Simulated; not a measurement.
# Li4Al4O8, r2SCAN: a self-consistent calculation at fixed positions

Program: an electronic-structure code (development build), plane waves with its own PAW datasets. The cell matches entry 4002660 of the Crystallography Open Database, at 0.960 times its volume per atom.

## Input

Lengths are in Å, energies in eV and positions fractional. Keys for the starting density, mixing and convergence are left out.

```yaml
crystal:
  lattice:
    - [5.15478502, 0.0, 0.0]
    - [0.0, 5.15478502, 0.0]
    - [0.0, 0.0, 6.31750216]
  atoms:
    - { symbol: Li, position: [0.7959, 0.7959, 0.0] }
    - { symbol: Li, position: [0.7041, 0.2959, 0.25] }
    - { symbol: Li, position: [0.2041, 0.2041, 0.5] }
    - { symbol: Li, position: [0.2959, 0.7041, 0.75] }
    - { symbol: Al, position: [0.1839, 0.1839, 0.0] }
    - { symbol: Al, position: [0.3161, 0.6839, 0.25] }
    - { symbol: Al, position: [0.8161, 0.8161, 0.5] }
    - { symbol: Al, position: [0.6839, 0.3161, 0.75] }
    - { symbol: O, position: [0.3421, 0.2847, 0.7767] }
    - { symbol: O, position: [0.2153, 0.8421, 0.0267] }
    - { symbol: O, position: [0.6579, 0.7153, 0.2767] }
    - { symbol: O, position: [0.7847, 0.1579, 0.5267] }
    - { symbol: O, position: [0.8421, 0.2153, 0.9733] }
    - { symbol: O, position: [0.7153, 0.6579, 0.7233] }
    - { symbol: O, position: [0.1579, 0.7847, 0.4733] }
    - { symbol: O, position: [0.2847, 0.3421, 0.2233] }
kpoints:
  mp_grid: { grid: [4, 4, 3], shift: [0.5, 0.5, 0.0] }
magnetization:
  spin_polarized: false
scf:
  occupations: { method: gaussian, width: 0.0427 }
  lower_state_search: "off"
hamiltonian:
  pseudopotentials: { kind: paw }
  xc: r2scan
basis:
  ecutwfc: 500
```

## Result

- Free energy: -7556.9925 eV per cell, -472.3120 eV per atom (its zero depends on the PAW datasets)
- Energy extrapolated to zero smearing: -7556.9925 eV per cell
- Valence electrons: 72
- k-points at the start of the run: 6
- Spin: not polarised

Electrons near each atom are the smooth valence density's integral over a sphere (radii in Å: Li 1.40, Al 1.40, O 0.95). The spheres may overlap, only waves up to 11 Å⁻¹ are summed, and the values aren't ionic charges.

| Atom | Electrons |
|---|---|
| Li 1 | 3.36 |
| Li 2 | 3.36 |
| Li 3 | 3.36 |
| Li 4 | 3.36 |
| Al 5 | 4.71 |
| Al 6 | 4.71 |
| Al 7 | 4.71 |
| Al 8 | 4.71 |
| O 9 | 5.90 |
| O 10 | 5.90 |
| O 11 | 5.90 |
| O 12 | 5.90 |
| O 13 | 5.90 |
| O 14 | 5.90 |
| O 15 | 5.90 |
| O 16 | 5.90 |

Long-wave Fourier components of the smooth valence density, as its integral over the cell times exp(-iG·r), in electrons:

| h k l | d, Å | Re | Im |
|---|---|---|---|
| 0 1 1 | 3.994 | 2.40 | -2.40 |
| 0 1 -1 | 3.994 | -2.40 | -2.40 |
| 1 0 1 | 3.994 | -2.40 | -2.40 |
| 1 0 -1 | 3.994 | 2.40 | -2.40 |
| 1 1 0 | 3.645 | 6.06 | 0.00 |
| 1 -1 0 | 3.645 | 6.06 | 0.00 |
| 1 1 1 | 3.157 | 0.00 | -3.05 |
| 1 1 -1 | 3.157 | 0.00 | -3.05 |
| 1 -1 1 | 3.157 | 3.05 | 0.00 |
| 1 -1 -1 | 3.157 | -3.05 | 0.00 |
| 0 1 2 | 2.693 | 14.9 | 0.00 |
| 0 1 -2 | 2.693 | 14.9 | 0.00 |
| 1 0 2 | 2.693 | 14.9 | 0.00 |
| 1 0 -2 | 2.693 | 14.9 | 0.00 |

This state isn't known to be the ground state.
